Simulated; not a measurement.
# F6Cr2K2, PBE: a self-consistent calculation at fixed positions

Program: an electronic-structure code (development build), plane waves with its own PAW datasets. The cell is strained, with displaced atoms. It was generated, and needn't be a real material.

## Input

Lengths are in Å, energies in eV and positions fractional. Keys for the starting density, mixing and convergence are left out.

```yaml
crystal:
  lattice:
    - [-0.378878, 5.767448, -0.005903]
    - [2.692287, 2.875479, 4.241978]
    - [2.676534, 2.883157, -4.237178]
  atoms:
    - { symbol: F, position: [0.981921, 0.244453, 0.220302] }
    - { symbol: F, position: [0.028259, 0.786837, 0.763037] }
    - { symbol: F, position: [0.511426, 0.233265, 0.76297] }
    - { symbol: F, position: [0.471957, 0.79408, 0.234189] }
    - { symbol: F, position: [0.449714, 0.283525, 0.281755] }
    - { symbol: F, position: [0.586084, 0.707371, 0.70154] }
    - { symbol: Cr, position: [0.507381, 0.513335, 0.509947] }
    - { symbol: K, position: [0.988677, 0.252939, 0.764179] }
    - { symbol: K, position: [0.998458, 0.74916, 0.255832] }
    - { symbol: Cr, position: [0.49925, 0.006126, 0.012562] }
kpoints:
  mp_grid: { grid: [4, 4, 4], shift: [0.5, 0.5, 0.5] }
magnetization:
  spin_polarized: false
scf:
  occupations: { method: fermi_dirac }
  lower_state_search: "off"
hamiltonian:
  pseudopotentials: { kind: paw }
  xc: pbe
basis:
  ecutwfc: 420
```

## Result

- Free energy: -14684.8736 eV per cell, -1468.4874 eV per atom (its zero depends on the PAW datasets)
- Energy extrapolated to zero smearing: -14684.6240 eV per cell
- Valence electrons: 88
- k-points at the start of the run: 32
- Spin: not polarised

Electrons near each atom are the smooth valence density's integral over a sphere (radii in Å: F 0.96, Cr 1.40, K 1.40). The spheres may overlap, only waves up to 11 Å⁻¹ are summed, and the values aren't ionic charges.

| Atom | Electrons |
|---|---|
| F 1 | 6.71 |
| F 2 | 6.71 |
| F 3 | 6.70 |
| F 4 | 6.74 |
| F 5 | 6.73 |
| F 6 | 6.76 |
| Cr 7 | 13.60 |
| K 8 | 7.85 |
| K 9 | 7.84 |
| Cr 10 | 13.71 |

Long-wave Fourier components of the smooth valence density, as its integral over the cell times exp(-iG·r), in electrons:

| h k l | d, Å | Re | Im |
|---|---|---|---|
| 1 0 1 | 4.772 | -1.52 | -0.36 |
| 1 1 0 | 4.764 | 0.43 | -1.30 |
| 0 1 0 | 4.758 | 0.96 | 0.01 |
| 0 0 1 | 4.742 | 0.03 | -0.26 |
| 0 1 -1 | 4.240 | 22.3 | -1.56 |
| 1 0 0 | 4.210 | -20.6 | 1.21 |
| 1 1 1 | 3.937 | -20.2 | 3.71 |
| 1 -1 1 | 2.993 | -18.0 | 4.40 |
| 1 1 -1 | 2.981 | -16.9 | -1.87 |
| 1 2 0 | 2.886 | -16.4 | 2.75 |
| 2 1 1 | 2.883 | 19.4 | -0.31 |
| 1 0 2 | 2.883 | -16.6 | 3.73 |
| 0 1 1 | 2.867 | 18.6 | -4.19 |
| 1 -1 2 | 2.540 | 5.75 | 1.49 |

This state isn't known to be the ground state.
